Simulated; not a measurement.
# C4B4Tb2, r2SCAN: a self-consistent calculation at fixed positions

Program: an electronic-structure code (development build), plane waves with its own PAW datasets. The cell is strained, with displaced atoms. It was generated, and needn't be a real material.

## Input

Lengths are in Å, energies in eV and positions fractional. Keys for the starting density, mixing and convergence are left out.

```yaml
crystal:
  lattice:
    - [5.271649, 0.012532, -0.03102]
    - [0.012532, 5.20567, 0.148123]
    - [-0.020789, 0.099269, 3.671498]
  atoms:
    - { symbol: C, position: [0.169077, 0.655722, 0.489846] }
    - { symbol: C, position: [0.350705, 0.167988, 0.486334] }
    - { symbol: C, position: [0.83247, 0.341106, 0.501993] }
    - { symbol: C, position: [0.652397, 0.832171, 0.498009] }
    - { symbol: B, position: [0.372182, 0.875451, 0.490447] }
    - { symbol: B, position: [0.137441, 0.36874, 0.478959] }
    - { symbol: B, position: [0.621204, 0.142751, 0.504562] }
    - { symbol: B, position: [0.857262, 0.634489, 0.513362] }
    - { symbol: Tb, position: [0.008423, 0.998139, 0.995331] }
    - { symbol: Tb, position: [0.492508, 0.498793, 0.014204] }
kpoints:
  mp_grid: { grid: [4, 4, 5], shift: [0.0, 0.5, 0.0] }
magnetization:
  spin_polarized: false
scf:
  occupations: { method: fermi_dirac }
  lower_state_search: standard
hamiltonian:
  pseudopotentials: { kind: paw }
  xc: r2scan
basis:
  ecutwfc: 500
```

## Result

- Free energy: -21540.0840 eV per cell, -2154.0084 eV per atom (its zero depends on the PAW datasets)
- Valence electrons: 66
- Spin: not polarised

Electrons near each atom are the smooth valence density's integral over a sphere (radii in Å: C 1.06, B 1.15, Tb 1.40). The spheres may overlap, only waves up to 11 Å⁻¹ are summed, and the values aren't ionic charges.

| Atom | Electrons |
|---|---|
| C 1 | 4.38 |
| C 2 | 4.62 |
| C 3 | 4.40 |
| C 4 | 4.48 |
| B 5 | 4.11 |
| B 6 | 3.98 |
| B 7 | 4.15 |
| B 8 | 3.95 |
| Tb 9 | 16.91 |
| Tb 10 | 16.98 |

Long-wave Fourier components of the smooth valence density, as its integral over the cell times exp(-iG·r), in electrons:

| h k l | d, Å | Re | Im |
|---|---|---|---|
| 1 0 0 | 5.271 | -1.00 | -1.57 |
| 0 1 0 | 5.200 | -0.44 | -0.11 |
| 1 1 0 | 3.712 | 20.2 | 0.22 |
| 1 -1 0 | 3.692 | 20.3 | -0.53 |
| 0 0 1 | 3.667 | 7.85 | -1.39 |
| 0 1 1 | 3.078 | 0.14 | 1.55 |
| 1 0 -1 | 3.027 | 1.41 | -2.66 |
| 1 0 1 | 2.994 | 0.07 | 0.27 |
| 0 1 -1 | 2.921 | 0.41 | -1.15 |
| 1 -1 -1 | 2.666 | 25.3 | 0.45 |
| 1 1 1 | 2.650 | 25.5 | -0.31 |
| 2 0 0 | 2.636 | 16.5 | -0.08 |
| 0 2 0 | 2.600 | 16.1 | 0.39 |
| 1 1 -1 | 2.569 | 24.4 | 0.50 |

This state isn't known to be the ground state.
